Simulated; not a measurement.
# Mo2Sb2, HSE06: a self-consistent calculation at fixed positions

Program: an electronic-structure code (development build), plane waves with its own PAW datasets. The cell is a known structure type with other elements put in, at an estimated volume. It was generated, and needn't be a real material.

## Input

Lengths are in Å, energies in eV and positions fractional. Keys for the starting density, mixing and convergence are left out.

```yaml
crystal:
  lattice:
    - [2.131078, 3.691132, 0.0]
    - [-2.131078, 3.691132, 0.0]
    - [0.0, 0.0, 5.64414]
  atoms:
    - { symbol: Mo, position: [0.0, 0.0, 0.0], spin: 2.0 }
    - { symbol: Mo, position: [0.0, 0.0, 0.5], spin: -2.0 }
    - { symbol: Sb, position: [0.33333, 0.33334, 0.25] }
    - { symbol: Sb, position: [0.66666, 0.66667, 0.75] }
kpoints:
  mp_grid: { grid: [5, 5, 3], shift: [0, 0, 0] }
magnetization:
  spin_polarized: true
scf:
  occupations: { method: fermi_dirac }
hamiltonian:
  pseudopotentials: { kind: paw }
  xc: hse06
basis:
  ecutwfc: 420
```

## Result

- Free energy: -22892.5736 eV per cell, -5723.1434 eV per atom (its zero depends on the PAW datasets)
- Energy extrapolated to zero smearing: -22892.5556 eV per cell
- Valence electrons: 58
- k-points at the start of the run: 12
- Spin: collinear
- Total spin moment of the cell: about 0.0 μB

Electrons near each atom are the smooth valence density's integral over a sphere (radii in Å: Mo 1.40, Sb 1.40). The spheres may overlap, only waves up to 11 Å⁻¹ are summed, and the values aren't ionic charges. The spin moments are the program's own, from other spheres that don't overlap.

| Atom | Electrons | Spin moment, μB |
|---|---|---|
| Mo 1 | 12.56 | 1.83 |
| Mo 2 | 12.56 | -1.83 |
| Sb 3 | 13.28 | 0.00 |
| Sb 4 | 13.28 | 0.00 |

Long-wave Fourier components of the smooth valence density, as its integral over the cell times exp(-iG·r), in electrons:

| h k l | d, Å | Re | Im |
|---|---|---|---|
| 1 1 0 | 3.691 | 8.16 | 0.00 |
| 0 1 0 | 3.691 | 8.16 | 0.00 |
| 1 0 0 | 3.691 | 8.16 | 0.00 |
| 0 1 1 | 3.089 | -15.7 | 0.00 |
| 0 1 -1 | 3.089 | 15.7 | 0.00 |
| 1 0 1 | 3.089 | -15.7 | 0.00 |
| 1 0 -1 | 3.089 | 15.7 | 0.00 |
| 1 1 1 | 3.089 | 15.7 | 0.00 |
| 1 1 -1 | 3.089 | -15.7 | 0.00 |
| 0 0 2 | 2.822 | -2.61 | 0.00 |
| 0 1 2 | 2.242 | 17.1 | 0.00 |
| 0 1 -2 | 2.242 | 17.1 | 0.00 |
| 1 0 2 | 2.242 | 17.1 | 0.00 |
| 1 0 -2 | 2.242 | 17.1 | 0.00 |

This state isn't known to be the ground state.
